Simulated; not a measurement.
# Sr4Zn4As6, RPBE: a self-consistent calculation at fixed positions

Program: an electronic-structure code (development build), plane waves with its own PAW datasets. The cell is strained, with displaced atoms. It was generated, and needn't be a real material.

## Input

Lengths are in Å, energies in eV and positions fractional. Keys for the starting density, mixing and convergence are left out.

```yaml
crystal:
  lattice:
    - [0.024632, 4.186244, -0.037036]
    - [8.171353, -2.04642, -0.115022]
    - [-0.87216, 2.170663, -9.493269]
  atoms:
    - { symbol: Sr, position: [0.277194, 0.870135, 0.331614] }
    - { symbol: Sr, position: [0.736887, 0.128721, 0.664542] }
    - { symbol: Sr, position: [0.401871, 0.740696, 0.954159] }
    - { symbol: Sr, position: [0.606781, 0.260184, 0.047215] }
    - { symbol: Zn, position: [0.030261, 0.7593, 0.686037] }
    - { symbol: Zn, position: [0.971134, 0.241248, 0.310196] }
    - { symbol: Zn, position: [0.420197, 0.475356, 0.650774] }
    - { symbol: Zn, position: [0.593152, 0.528949, 0.351756] }
    - { symbol: As, position: [0.078021, 0.029484, 0.874712] }
    - { symbol: As, position: [0.925446, 0.968526, 0.124202] }
    - { symbol: As, position: [0.145062, 0.506899, 0.20786] }
    - { symbol: As, position: [0.836312, 0.495393, 0.799474] }
    - { symbol: As, position: [0.395899, 0.233645, 0.454363] }
    - { symbol: As, position: [0.616347, 0.760464, 0.540238] }
kpoints:
  mp_grid: { grid: [5, 3, 2], shift: [0.5, 0.0, 0.0] }
magnetization:
  spin_polarized: false
scf:
  occupations: { method: fermi_dirac }
  lower_state_search: "off"
hamiltonian:
  pseudopotentials: { kind: paw }
  xc: rpbe
basis:
  ecutwfc: 420
```

## Result

- Free energy: -56684.0364 eV per cell, -4048.8597 eV per atom (its zero depends on the PAW datasets)
- Energy extrapolated to zero smearing: -56684.0336 eV per cell
- Valence electrons: 178
- k-points at the start of the run: 16
- Spin: not polarised

Electrons near each atom are the smooth valence density's integral over a sphere (radii in Å: Sr 1.40, Zn 1.40, As 1.40). The spheres may overlap, only waves up to 11 Å⁻¹ are summed, and the values aren't ionic charges.

| Atom | Electrons |
|---|---|
| Sr 1 | 8.12 |
| Sr 2 | 8.11 |
| Sr 3 | 8.07 |
| Sr 4 | 8.07 |
| Zn 5 | 11.34 |
| Zn 6 | 11.36 |
| Zn 7 | 11.27 |
| Zn 8 | 11.33 |
| As 9 | 14.18 |
| As 10 | 14.19 |
| As 11 | 14.25 |
| As 12 | 14.23 |
| As 13 | 14.24 |
| As 14 | 14.27 |

Long-wave Fourier components of the smooth valence density, as its integral over the cell times exp(-iG·r), in electrons:

| h k l | d, Å | Re | Im |
|---|---|---|---|
| 0 0 1 | 9.487 | -13.2 | -0.77 |
| 0 1 0 | 8.160 | -8.22 | 0.77 |
| 0 1 -1 | 6.436 | 29.0 | -0.26 |
| 0 1 1 | 5.964 | 0.43 | -0.34 |
| 0 0 2 | 4.743 | -15.5 | 1.21 |
| 0 1 -2 | 4.245 | 9.19 | 1.30 |
| 0 2 0 | 4.080 | 8.54 | -1.31 |
| 1 -1 1 | 3.982 | 8.46 | 2.15 |
| 1 0 0 | 3.979 | 7.22 | 2.19 |
| 1 0 1 | 3.975 | 17.8 | -1.35 |
| 0 1 2 | 3.970 | 34.8 | -0.34 |
| 1 -1 0 | 3.925 | 20.7 | -1.94 |
| 0 2 -1 | 3.857 | 22.6 | 0.65 |
| 0 2 1 | 3.648 | 35.8 | 2.13 |

This state isn't known to be the ground state.
